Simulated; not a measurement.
# Ga4Ni2Y2, LDA: a self-consistent calculation at fixed positions

Program: an electronic-structure code (development build), plane waves with its own PAW datasets. The cell matches entry 1523101 of the Crystallography Open Database, at 1.020 times its volume per atom.

## Input

Lengths are in Å, energies in eV and positions fractional. Keys for the starting density, mixing and convergence are left out.

```yaml
crystal:
  lattice:
    - [4.158752, 0.0, 0.0]
    - [2.079376, -5.058758, 0.0]
    - [0.0, 0.0, -6.664473]
  atoms:
    - { symbol: Ga, position: [0.356, 0.288, 0.944] }
    - { symbol: Ga, position: [0.644, 0.712, 0.444] }
    - { symbol: Ga, position: [0.644, 0.712, 0.056] }
    - { symbol: Ga, position: [0.356, 0.288, 0.556] }
    - { symbol: Ni, position: [0.791, 0.418, 0.75] }
    - { symbol: Ni, position: [0.209, 0.582, 0.25] }
    - { symbol: "Y", position: [0.072, 0.856, 0.75] }
    - { symbol: "Y", position: [0.928, 0.144, 0.25] }
kpoints:
  mp_grid: { grid: [5, 4, 3], shift: [0.5, 0.0, 0.0] }
magnetization:
  spin_polarized: false
scf:
  occupations: { method: fermi_dirac, width: 0.0312 }
  lower_state_search: "off"
hamiltonian:
  pseudopotentials: { kind: paw }
  xc: lda
basis:
  ecutwfc: 420
```

## Result

- Free energy: -33871.2872 eV per cell, -4233.9109 eV per atom (its zero depends on the PAW datasets)
- Energy extrapolated to zero smearing: -33871.2821 eV per cell
- Valence electrons: 110
- k-points at the start of the run: 22
- Spin: not polarised

Electrons near each atom are the smooth valence density's integral over a sphere (radii in Å: Ga 1.40, Ni 1.38, Y 1.40). The spheres may overlap, only waves up to 11 Å⁻¹ are summed, and the values aren't ionic charges.

| Atom | Electrons |
|---|---|
| Ga 1 | 12.25 |
| Ga 2 | 12.25 |
| Ga 3 | 12.25 |
| Ga 4 | 12.25 |
| Ni 5 | 17.82 |
| Ni 6 | 17.82 |
| Y 7 | 8.91 |
| Y 8 | 8.91 |

Long-wave Fourier components of the smooth valence density, as its integral over the cell times exp(-iG·r), in electrons:

| h k l | d, Å | Re | Im |
|---|---|---|---|
| 0 1 0 | 5.059 | -28.8 | 0.00 |
| 0 1 1 | 4.029 | 18.1 | 0.00 |
| 0 1 -1 | 4.029 | -18.1 | 0.00 |
| 1 0 0 | 3.846 | -5.59 | 0.00 |
| 1 1 0 | 3.846 | -5.58 | 0.00 |
| 0 0 2 | 3.332 | -11.1 | 0.00 |
| 1 0 1 | 3.331 | -12.2 | 0.00 |
| 1 0 -1 | 3.331 | 12.2 | 0.00 |
| 1 1 1 | 3.331 | 12.2 | 0.00 |
| 1 1 -1 | 3.331 | -12.2 | 0.00 |
| 0 1 2 | 2.783 | 10.7 | 0.00 |
| 0 1 -2 | 2.783 | 10.7 | 0.00 |
| 1 2 0 | 2.619 | 14.8 | 0.00 |
| 1 -1 0 | 2.619 | 14.8 | 0.00 |

This state isn't known to be the ground state.
